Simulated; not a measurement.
# Pb4Ag2S8Ta2, a composed functional: a self-consistent calculation at fixed positions

Program: an electronic-structure code (development build), plane waves with its own PAW datasets. The cell is a known structure type with other elements put in, at an estimated volume. It was generated, and needn't be a real material.

## Input

Lengths are in Å, energies in eV and positions fractional. Keys for the starting density, mixing and convergence are left out.

```yaml
crystal:
  lattice:
    - [-5.70278, 0.0, 0.0]
    - [2.85139, 0.0, 11.256117]
    - [2.85139, 6.495019, 0.0]
  atoms:
    - { symbol: Pb, position: [0.55477, 0.10954, 0.75] }
    - { symbol: Pb, position: [0.19523, 0.39046, 0.75] }
    - { symbol: Pb, position: [0.44523, 0.89046, 0.25] }
    - { symbol: Pb, position: [0.80477, 0.60954, 0.25] }
    - { symbol: Ag, position: [0.875, 0.75, 0.75] }
    - { symbol: Ag, position: [0.125, 0.25, 0.25] }
    - { symbol: S, position: [0.25634, 0.13708, 0.05] }
    - { symbol: S, position: [0.88074, 0.13708, 0.45] }
    - { symbol: S, position: [0.56926, 0.36292, 0.45] }
    - { symbol: S, position: [0.79366, 0.36292, 0.05] }
    - { symbol: S, position: [0.74366, 0.86292, 0.95] }
    - { symbol: S, position: [0.11926, 0.86292, 0.55] }
    - { symbol: S, position: [0.43074, 0.63708, 0.55] }
    - { symbol: S, position: [0.20634, 0.63708, 0.95] }
    - { symbol: Ta, position: [0.375, 0.75, 0.75] }
    - { symbol: Ta, position: [0.625, 0.25, 0.25] }
kpoints:
  mp_grid: { grid: [4, 2, 3], shift: [0.5, 0.0, 0.5] }
magnetization:
  spin_polarized: false
scf:
  occupations: { method: fermi_dirac }
  lower_state_search: "off"
hamiltonian:
  pseudopotentials: { kind: paw }
  xc: { exchange: r2scan, correlation: pbesol }
basis:
  ecutwfc: 500
```

## Result

- Free energy: -90153.8288 eV per cell, -5634.6143 eV per atom (its zero depends on the PAW datasets)
- Energy extrapolated to zero smearing: -90153.6579 eV per cell
- Valence electrons: 168
- k-points at the start of the run: 12
- Spin: not polarised

Electrons near each atom are the smooth valence density's integral over a sphere (radii in Å: Pb 1.40, Ag 1.40, S 1.32, Ta 1.40). The spheres may overlap, only waves up to 11 Å⁻¹ are summed, and the values aren't ionic charges.

| Atom | Electrons |
|---|---|
| Pb 1 | 11.76 |
| Pb 2 | 11.75 |
| Pb 3 | 11.76 |
| Pb 4 | 11.75 |
| Ag 5 | 18.30 |
| Ag 6 | 18.30 |
| S 7 | 5.55 |
| S 8 | 5.55 |
| S 9 | 5.55 |
| S 10 | 5.55 |
| S 11 | 5.55 |
| S 12 | 5.55 |
| S 13 | 5.55 |
| S 14 | 5.55 |
| Ta 15 | 12.01 |
| Ta 16 | 12.01 |

Long-wave Fourier components of the smooth valence density, as its integral over the cell times exp(-iG·r), in electrons:

| h k l | d, Å | Re | Im |
|---|---|---|---|
| 0 2 0 | 5.628 | -51.2 | 0.00 |
| 0 1 1 | 5.626 | -34.5 | 0.00 |
| 0 1 -1 | 5.626 | 34.5 | 0.00 |
| 1 0 0 | 5.087 | -3.57 | 0.00 |
| 1 -1 0 | 5.087 | -3.57 | 0.00 |
| 1 0 -1 | 5.087 | -3.56 | 0.00 |
| 1 -1 -1 | 5.087 | 3.56 | 0.00 |
| 1 1 0 | 4.286 | -22.2 | 0.00 |
| 1 -2 0 | 4.286 | -22.2 | 0.00 |
| 1 1 -1 | 4.286 | 22.2 | 0.00 |
| 1 -2 -1 | 4.286 | -22.2 | 0.00 |
| 1 2 0 | 3.410 | -0.61 | 0.00 |
| 1 2 -1 | 3.410 | -0.60 | 0.00 |
| 1 -3 0 | 3.410 | -0.59 | 0.00 |

This state isn't known to be the ground state.
